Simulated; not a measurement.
# Na2N4P2, PBE: a self-consistent calculation at fixed positions

Program: an electronic-structure code (development build), plane waves with its own PAW datasets. The cell is strained, with displaced atoms. It was generated, and needn't be a real material.

## Input

Lengths are in Å, energies in eV and positions fractional. Keys for the starting density, mixing and convergence are left out.

```yaml
crystal:
  lattice:
    - [-2.466489, 2.590371, 3.39601]
    - [2.577647, -2.50004, 3.410855]
    - [2.446244, 2.479795, -3.331628]
  atoms:
    - { symbol: Na, position: [0.489233, 0.508487, 0.035346] }
    - { symbol: Na, position: [0.260974, 0.753798, 0.494922] }
    - { symbol: "N", position: [0.365362, 0.229066, 0.341858] }
    - { symbol: "N", position: [0.755322, 0.130541, 0.154318] }
    - { symbol: "N", position: [0.877955, 0.004044, 0.618591] }
    - { symbol: "N", position: [0.993127, 0.604794, 0.875373] }
    - { symbol: P, position: [0.984695, 0.976098, 0.979971] }
    - { symbol: P, position: [0.768857, 0.267234, 0.50918] }
kpoints:
  mp_grid: { grid: [5, 5, 5], shift: [0.5, 0.0, 0.5] }
magnetization:
  spin_polarized: false
scf:
  occupations: { method: fermi_dirac }
  lower_state_search: "off"
hamiltonian:
  pseudopotentials: { kind: paw }
  xc: pbe
basis:
  ecutwfc: 420
```

## Result

- Free energy: -6023.5879 eV per cell, -752.9485 eV per atom (its zero depends on the PAW datasets)
- Energy extrapolated to zero smearing: -6023.5879 eV per cell
- Valence electrons: 48
- k-points at the start of the run: 63
- Spin: not polarised

Electrons near each atom are the smooth valence density's integral over a sphere (radii in Å: Na 1.40, N 1.02, P 1.39). The spheres may overlap, only waves up to 11 Å⁻¹ are summed, and the values aren't ionic charges.

| Atom | Electrons |
|---|---|
| Na 1 | 8.46 |
| Na 2 | 8.45 |
| N 3 | 5.21 |
| N 4 | 5.48 |
| N 5 | 5.33 |
| N 6 | 5.43 |
| P 7 | 7.22 |
| P 8 | 8.40 |

Long-wave Fourier components of the smooth valence density, as the integral over the cell of the density times exp(-iG·r), in electrons:

| h k l | d, Å | Re | Im |
|---|---|---|---|
| 1 0 0 | 4.116 | -0.46 | -0.92 |
| 0 1 0 | 4.104 | -0.61 | 0.74 |
| 0 1 -1 | 4.014 | -1.41 | -1.31 |
| 1 0 -1 | 3.979 | -0.40 | -2.47 |
| 1 -1 0 | 3.583 | -0.50 | 1.16 |
| 0 0 1 | 3.552 | -0.26 | -2.57 |
| 1 1 -1 | 3.401 | -1.64 | 2.97 |
| 1 -1 1 | 2.534 | 8.56 | -1.30 |
| 1 -1 -1 | 2.511 | 8.48 | 0.99 |
| 1 1 0 | 2.509 | 13.6 | 6.98 |
| 0 2 -1 | 2.472 | 14.7 | -8.09 |
| 2 0 -1 | 2.461 | 13.6 | -7.39 |
| 1 1 -2 | 2.408 | 12.7 | 9.03 |
| 1 0 1 | 2.165 | -4.26 | 11.5 |

This state isn't known to be the ground state.
